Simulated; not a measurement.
# CN2H6, PBE: a self-consistent calculation at fixed positions

Program: an electronic-structure code (development build), plane waves with its own PAW datasets. The system is an isolated atom, molecule or cluster in a periodic box.

## Input

Lengths are in Å, energies in eV and positions fractional. Keys for the starting density, mixing and convergence are left out.

```yaml
crystal:
  lattice:
    - [12.52967, 0.0, 0.0]
    - [0.0, 11.562619, 0.0]
    - [0.0, 0.0, 11.836516]
  atoms:
    - { symbol: C, position: [0.558339992, 0.504034926, 0.441367387] }
    - { symbol: "N", position: [0.511807302, 0.518650913, 0.550125378] }
    - { symbol: "N", position: [0.405963399, 0.484092604, 0.541700635] }
    - { symbol: H, position: [0.514337024, 0.549278111, 0.383714586] }
    - { symbol: H, position: [0.637512889, 0.529510513, 0.443099026] }
    - { symbol: H, position: [0.555519469, 0.415336684, 0.414721139] }
    - { symbol: H, position: [0.505789026, 0.607195942, 0.561614726] }
    - { symbol: H, position: [0.40601503, 0.392804058, 0.54441873] }
    - { symbol: H, position: [0.362487111, 0.50855646, 0.616285414] }
kpoints:
  mp_grid: { grid: [1, 1, 1], shift: [0.0, 0.0, 0.0] }
magnetization:
  spin_polarized: false
scf:
  occupations: { method: fermi_dirac }
  lower_state_search: "off"
hamiltonian:
  pseudopotentials: { kind: paw }
  xc: pbe
basis:
  ecutwfc: 420
```

## Result

- Free energy: -1113.9417 eV per cell, -123.7713 eV per atom (its zero depends on the PAW datasets)
- Energy extrapolated to zero smearing: -1113.9417 eV per cell
- Valence electrons: 20
- k-points at the start of the run: 1
- Spin: not polarised

Electrons near each atom are the smooth valence density's integral over a sphere (radii in Å: C 1.06, N 1.02, H 0.66). The spheres may overlap, only waves up to 11 Å⁻¹ are summed, and the values aren't ionic charges.

| Atom | Electrons |
|---|---|
| C 1 | 4.96 |
| N 2 | 5.63 |
| N 3 | 5.48 |
| H 4 | 0.98 |
| H 5 | 0.95 |
| H 6 | 0.90 |
| H 7 | 0.95 |
| H 8 | 0.91 |
| H 9 | 0.87 |

Long-wave Fourier components of the smooth valence density, as its integral over the cell times exp(-iG·r), in electrons:

| h k l | d, Å | Re | Im |
|---|---|---|---|
| 1 0 0 | 12.530 | -17.4 | -1.03 |
| 0 0 1 | 11.836 | -17.9 | 1.14 |
| 0 1 0 | 11.563 | -18.8 | 0.19 |
| 1 0 1 | 8.604 | 17.7 | 0.07 |
| 1 0 -1 | 8.604 | 13.7 | 1.90 |
| 1 1 0 | 8.497 | 15.8 | 0.67 |
| 1 -1 0 | 8.497 | 17.0 | 1.26 |
| 0 1 1 | 8.271 | 16.8 | -1.22 |
| 0 1 -1 | 8.271 | 16.9 | 0.95 |
| 1 1 1 | 6.903 | -15.9 | 0.04 |
| 1 1 -1 | 6.903 | -12.4 | -1.40 |
| 1 -1 1 | 6.903 | -17.2 | -0.13 |
| 1 -1 -1 | 6.903 | -13.3 | -2.18 |
| 2 0 0 | 6.265 | 11.3 | 1.09 |

This state isn't known to be the ground state.
